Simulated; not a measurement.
# KNi2In9, PBE: a self-consistent calculation at fixed positions

Program: an electronic-structure code (development build), plane waves with its own PAW datasets. The cell is a slab in vacuum. It was generated, and needn't be a real material.

## Input

Lengths are in Å, energies in eV and positions fractional. Keys for the starting density, mixing and convergence are left out.

```yaml
crystal:
  lattice:
    - [8.916832, 0.0, 0.0]
    - [4.647532, 7.495122, 0.0]
    - [0.0, 0.0, 12.830267]
  atoms:
    - { symbol: K, position: [0.968895, 0.034619, 0.256086] }
    - { symbol: Ni, position: [0.338541, 0.341762, 0.251959] }
    - { symbol: Ni, position: [0.655111, 0.681836, 0.258564] }
    - { symbol: In, position: [0.185325, 0.213778, 0.08434] }
    - { symbol: In, position: [0.765359, 0.434461, 0.074648] }
    - { symbol: In, position: [0.584084, 0.218752, 0.075119] }
    - { symbol: In, position: [0.826371, 0.797291, 0.07485] }
    - { symbol: In, position: [0.228566, 0.547278, 0.082003] }
    - { symbol: In, position: [0.42655, 0.77971, 0.087182] }
    - { symbol: In, position: [0.016543, 0.51247, 0.264078] }
    - { symbol: In, position: [0.504587, 0.503008, 0.233048] }
    - { symbol: In, position: [0.48904, 0.006573, 0.244719] }
kpoints:
  mp_grid: { grid: [3, 3, 1], shift: [0.5, 0.5, 0.0] }
magnetization:
  spin_polarized: false
scf:
  occupations: { method: fermi_dirac }
  lower_state_search: "off"
hamiltonian:
  pseudopotentials: { kind: paw }
  xc: pbe
basis:
  ecutwfc: 420
```

## Result

- Free energy: -63593.6846 eV per cell, -5299.4737 eV per atom (its zero depends on the PAW datasets)
- Energy extrapolated to zero smearing: -63593.5202 eV per cell
- Valence electrons: 162
- k-points at the start of the run: 5
- Spin: not polarised

Electrons near each atom are the smooth valence density's integral over a sphere (radii in Å: K 1.40, Ni 1.38, In 1.40). The spheres may overlap, only waves up to 11 Å⁻¹ are summed, and the values aren't ionic charges.

| Atom | Electrons |
|---|---|
| K 1 | 7.79 |
| Ni 2 | 17.58 |
| Ni 3 | 17.43 |
| In 4 | 11.34 |
| In 5 | 11.40 |
| In 6 | 11.40 |
| In 7 | 11.32 |
| In 8 | 11.45 |
| In 9 | 11.41 |
| In 10 | 11.45 |
| In 11 | 11.58 |
| In 12 | 11.52 |

Long-wave Fourier components of the smooth valence density, as its integral over the cell times exp(-iG·r), in electrons:

| h k l | d, Å | Re | Im |
|---|---|---|---|
| 0 0 1 | 12.830 | 65.1 | -117 |
| 1 1 0 | 7.748 | -25.3 | 3.46 |
| 1 0 0 | 7.578 | -30.8 | -0.18 |
| 0 1 0 | 7.495 | -32.0 | -1.26 |
| 1 1 1 | 6.633 | -0.26 | 24.2 |
| 1 1 -1 | 6.633 | -4.18 | -20.2 |
| 1 0 1 | 6.525 | -10.4 | 26.8 |
| 1 0 -1 | 6.525 | -6.95 | -25.7 |
| 0 1 1 | 6.472 | -9.41 | 23.1 |
| 0 1 -1 | 6.472 | -9.09 | -27.3 |
| 0 0 2 | 6.415 | -38.1 | -55.3 |
| 1 1 2 | 4.941 | 17.3 | 0.12 |
| 1 1 -2 | 4.941 | 15.1 | 0.00 |
| 1 0 2 | 4.896 | 15.5 | 13.0 |

This state isn't known to be the ground state.
